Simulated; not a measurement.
# Ho2O8B2, PBE: a self-consistent calculation at fixed positions

Program: an electronic-structure code (development build), plane waves with its own PAW datasets. The cell is a known structure type with other elements put in, then strained and with its atoms displaced. It was generated, and needn't be a real material.

## Input

Lengths are in Å, energies in eV and positions fractional. Keys for the starting density, mixing and convergence are left out.

```yaml
crystal:
  lattice:
    - [-3.56145, 3.546741, 3.015774]
    - [3.543119, -3.599347, 3.054492]
    - [3.430647, 3.468544, -3.075198]
  atoms:
    - { symbol: Ho, position: [0.010733, 0.010038, 0.004728] }
    - { symbol: Ho, position: [0.743452, 0.245281, 0.514726] }
    - { symbol: O, position: [0.54681, 0.367233, 0.195172] }
    - { symbol: O, position: [0.115134, 0.422083, 0.32623] }
    - { symbol: O, position: [0.172099, 0.353399, 0.804772] }
    - { symbol: O, position: [0.0868, 0.766905, 0.680236] }
    - { symbol: O, position: [0.201767, 0.884015, 0.295104] }
    - { symbol: O, position: [0.638782, 0.457172, 0.799149] }
    - { symbol: O, position: [0.591144, 0.89777, 0.698776] }
    - { symbol: O, position: [0.644161, 0.837622, 0.193282] }
    - { symbol: B, position: [0.5088, 0.501019, 0.001896] }
    - { symbol: B, position: [0.23219, 0.735558, 0.506097] }
kpoints:
  mp_grid: { grid: [4, 4, 4], shift: [0.0, 0.5, 0.0] }
magnetization:
  spin_polarized: false
scf:
  occupations: { method: fermi_dirac }
  lower_state_search: "off"
hamiltonian:
  pseudopotentials: { kind: paw }
  xc: pbe
basis:
  ecutwfc: 420
```

## Result

- Free energy: -27488.0483 eV per cell, -2290.6707 eV per atom (its zero depends on the PAW datasets)
- Energy extrapolated to zero smearing: -27487.3579 eV per cell
- Valence electrons: 96
- k-points at the start of the run: 32
- Spin: not polarised

Electrons near each atom are the smooth valence density's integral over a sphere (radii in Å: Ho 1.40, O 0.95, B 1.15). The spheres may overlap, only waves up to 11 Å⁻¹ are summed, and the values aren't ionic charges.

| Atom | Electrons |
|---|---|
| Ho 1 | 18.86 |
| Ho 2 | 18.89 |
| O 3 | 5.59 |
| O 4 | 5.62 |
| O 5 | 5.57 |
| O 6 | 5.66 |
| O 7 | 5.53 |
| O 8 | 5.61 |
| O 9 | 5.54 |
| O 10 | 5.55 |
| B 11 | 3.76 |
| B 12 | 3.76 |

Long-wave Fourier components of the smooth valence density, as its integral over the cell times exp(-iG·r), in electrons:

| h k l | d, Å | Re | Im |
|---|---|---|---|
| 1 -1 0 | 5.038 | 0.40 | 0.07 |
| 0 0 1 | 4.853 | -0.78 | 1.25 |
| 0 1 -1 | 4.629 | 10.4 | 11.7 |
| 1 0 -1 | 4.592 | 13.2 | -12.1 |
| 0 1 0 | 4.563 | 10.0 | -11.4 |
| 1 0 0 | 4.550 | 10.7 | 10.4 |
| 1 -1 1 | 3.505 | 37.2 | -1.74 |
| 1 -1 -1 | 3.485 | 37.7 | 1.51 |
| 1 1 -1 | 3.035 | 1.51 | -3.43 |
| 1 -2 1 | 2.832 | 7.12 | 7.16 |
| 1 -2 0 | 2.811 | 5.41 | -3.53 |
| 2 -1 -1 | 2.807 | 3.92 | 5.17 |
| 2 -1 0 | 2.802 | 6.63 | -7.70 |
| 0 1 -2 | 2.771 | 8.69 | -7.00 |

This state isn't known to be the ground state.
